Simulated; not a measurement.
# Sb2Te4Sn, ωPBEh: a self-consistent calculation at fixed positions

Program: an electronic-structure code (development build), plane waves with its own PAW datasets. The cell is strained, with displaced atoms. It was generated, and needn't be a real material.

## Input

Lengths are in Å, energies in eV and positions fractional. Keys for the starting density, mixing and convergence are left out.

```yaml
crystal:
  lattice:
    - [4.385953, 0.023822, -0.02898]
    - [-2.172346, 3.805684, 0.022245]
    - [-2.279562, 1.2895, 13.969936]
  atoms:
    - { symbol: Sb, position: [0.474156, 0.614032, 0.289531] }
    - { symbol: Sb, position: [0.506226, 0.352075, 0.7166] }
    - { symbol: Te, position: [0.099549, 0.956905, 0.433224] }
    - { symbol: Te, position: [0.875387, 0.156313, 0.564998] }
    - { symbol: Sn, position: [0.048883, 0.044563, 0.998238] }
    - { symbol: Te, position: [0.331245, 0.762015, 0.846598] }
    - { symbol: Te, position: [0.706941, 0.269349, 0.132725] }
kpoints:
  mp_grid: { grid: [3, 3, 1], shift: [0, 0, 0] }
magnetization:
  spin_polarized: false
scf:
  occupations: { method: fermi_dirac, width: 0.03 }
hamiltonian:
  pseudopotentials: { kind: paw }
  xc: wpbeh
basis:
  ecutwfc: 420
```

## Result

The hybrid ran on the mesh above. Its free energy and density were then corrected to a 5×5×2 mesh, by adding the change that a PBE run showed between the two meshes.

- Free energy: -46919.1419 eV per cell, -6702.7346 eV per atom (its zero depends on the PAW datasets)
- Valence electrons: 108
- k-points at the start of the run: 5
- Spin: not polarised

Electrons near each atom are the smooth valence density's integral over a sphere (radii in Å: Sb 1.40, Te 1.40, Sn 1.40). The spheres may overlap, only waves up to 11 Å⁻¹ are summed, and the values aren't ionic charges.

| Atom | Electrons |
|---|---|
| Sb 1 | 12.83 |
| Sb 2 | 12.89 |
| Te 3 | 14.03 |
| Te 4 | 14.06 |
| Sn 5 | 12.00 |
| Te 6 | 14.07 |
| Te 7 | 14.03 |

Long-wave Fourier components of the smooth valence density, as its integral over the cell times exp(-iG·r), in electrons:

| h k l | d, Å | Re | Im |
|---|---|---|---|
| 0 0 1 | 13.952 | -2.19 | 1.37 |
| 0 0 2 | 6.976 | 1.41 | 0.53 |
| 0 0 3 | 4.651 | -4.71 | -4.93 |
| 1 0 0 | 3.802 | -2.99 | -1.76 |
| 0 1 0 | 3.800 | 11.5 | -10.3 |
| 1 -1 -1 | 3.774 | -11.5 | 2.11 |
| 1 0 -1 | 3.765 | -14.8 | 0.77 |
| 0 1 1 | 3.758 | -1.09 | 3.43 |
| 1 -1 0 | 3.716 | 6.31 | 1.83 |
| 0 1 -1 | 3.581 | -5.44 | 0.62 |
| 1 0 1 | 3.578 | 1.33 | -4.82 |
| 1 -1 -2 | 3.575 | 7.28 | -7.18 |
| 1 0 -2 | 3.488 | 9.28 | 3.05 |
| 0 0 4 | 3.488 | 0.76 | -5.54 |

This state isn't known to be the ground state.
